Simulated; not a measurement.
# F6LiYbRb2, PBE +U: a self-consistent calculation at fixed positions

Program: an electronic-structure code (development build), plane waves with its own PAW datasets. The cell is a known structure type with other elements put in, at an estimated volume. It was generated, and needn't be a real material.

## Input

Lengths are in Å, energies in eV and positions fractional. Keys for the starting density, mixing and convergence are left out.

```yaml
crystal:
  lattice:
    - [0.0, 4.21964995, 4.21964995]
    - [4.21964995, 0.0, 4.21964995]
    - [4.21964995, 4.21964995, 0.0]
  atoms:
    - { symbol: F, position: [0.77, 0.23, 0.23] }
    - { symbol: F, position: [0.23, 0.77, 0.23] }
    - { symbol: F, position: [0.23, 0.77, 0.77] }
    - { symbol: F, position: [0.77, 0.23, 0.77] }
    - { symbol: F, position: [0.23, 0.23, 0.77] }
    - { symbol: F, position: [0.77, 0.77, 0.23] }
    - { symbol: Li, position: [0.5, 0.5, 0.5] }
    - { symbol: Yb, position: [0.0, 0.0, 0.0] }
    - { symbol: Rb, position: [0.25, 0.25, 0.25] }
    - { symbol: Rb, position: [0.75, 0.75, 0.75] }
kpoints:
  mp_grid: { grid: [4, 4, 4], shift: [0.0, 0.0, 0.0] }
magnetization:
  spin_polarized: true
scf:
  occupations: { method: tetrahedron }
hamiltonian:
  pseudopotentials: { kind: paw }
  xc: pbe
  hubbard:
    projectors: all-electron-ortho-atomic
    sites: [{ species: Yb, l: f, u_eff: 3.85 }]
total_charge: 2
basis:
  ecutwfc: 420
```

## Result

- Free energy: -25403.5171 eV per cell, -2540.3517 eV per atom (its zero depends on the PAW datasets)
- Valence electrons: 85
- k-points at the start of the run: 8
- Spin: collinear
- Total spin moment of the cell: about 3.0 μB

Electrons near each atom are the smooth valence density's integral over a sphere (radii in Å: F 0.96, Li 1.40, Yb 1.40, Rb 1.40). The spheres may overlap, only waves up to 11 Å⁻¹ are summed, and the values aren't ionic charges. The spin moments are the program's own, from other spheres that don't overlap.

| Atom | Electrons | Spin moment, μB |
|---|---|---|
| F 1 | 6.65 | 0.25 |
| F 2 | 6.65 | 0.25 |
| F 3 | 6.65 | 0.25 |
| F 4 | 6.65 | 0.25 |
| F 5 | 6.65 | 0.25 |
| F 6 | 6.65 | 0.25 |
| Li 7 | 2.40 | 0.01 |
| Yb 8 | 23.15 | 1.36 |
| Rb 9 | 7.43 | 0.00 |
| Rb 10 | 7.43 | 0.00 |

Eigenvalues of the Hubbard occupation matrices (spin up; spin down):

- Yb 8 4f: 1.00 1.00 1.00 1.00 1.00 1.00 1.00; 0.58 0.58 0.58 1.00 1.00 1.00 1.00

Long-wave Fourier components of the smooth valence density, as its integral over the cell times exp(-iG·r), in electrons:

| h k l | d, Å | Re | Im |
|---|---|---|---|
| 0 0 1 | 4.872 | 22.6 | 0.00 |
| 0 1 0 | 4.872 | 22.6 | 0.00 |
| 1 0 0 | 4.872 | 22.6 | 0.00 |
| 1 1 1 | 4.872 | 22.6 | 0.00 |
| 0 1 1 | 4.220 | 22.1 | 0.00 |
| 1 0 1 | 4.220 | 22.1 | 0.00 |
| 1 1 0 | 4.220 | 22.1 | 0.00 |
| 0 1 -1 | 2.984 | 16.0 | 0.00 |
| 1 0 -1 | 2.984 | 16.0 | 0.00 |
| 1 1 2 | 2.984 | 16.0 | 0.00 |
| 1 2 1 | 2.984 | 16.0 | 0.00 |
| 1 -1 0 | 2.984 | 16.0 | 0.00 |
| 2 1 1 | 2.984 | 16.0 | 0.00 |
| 0 1 2 | 2.545 | 11.7 | 0.00 |

This state isn't known to be the ground state.
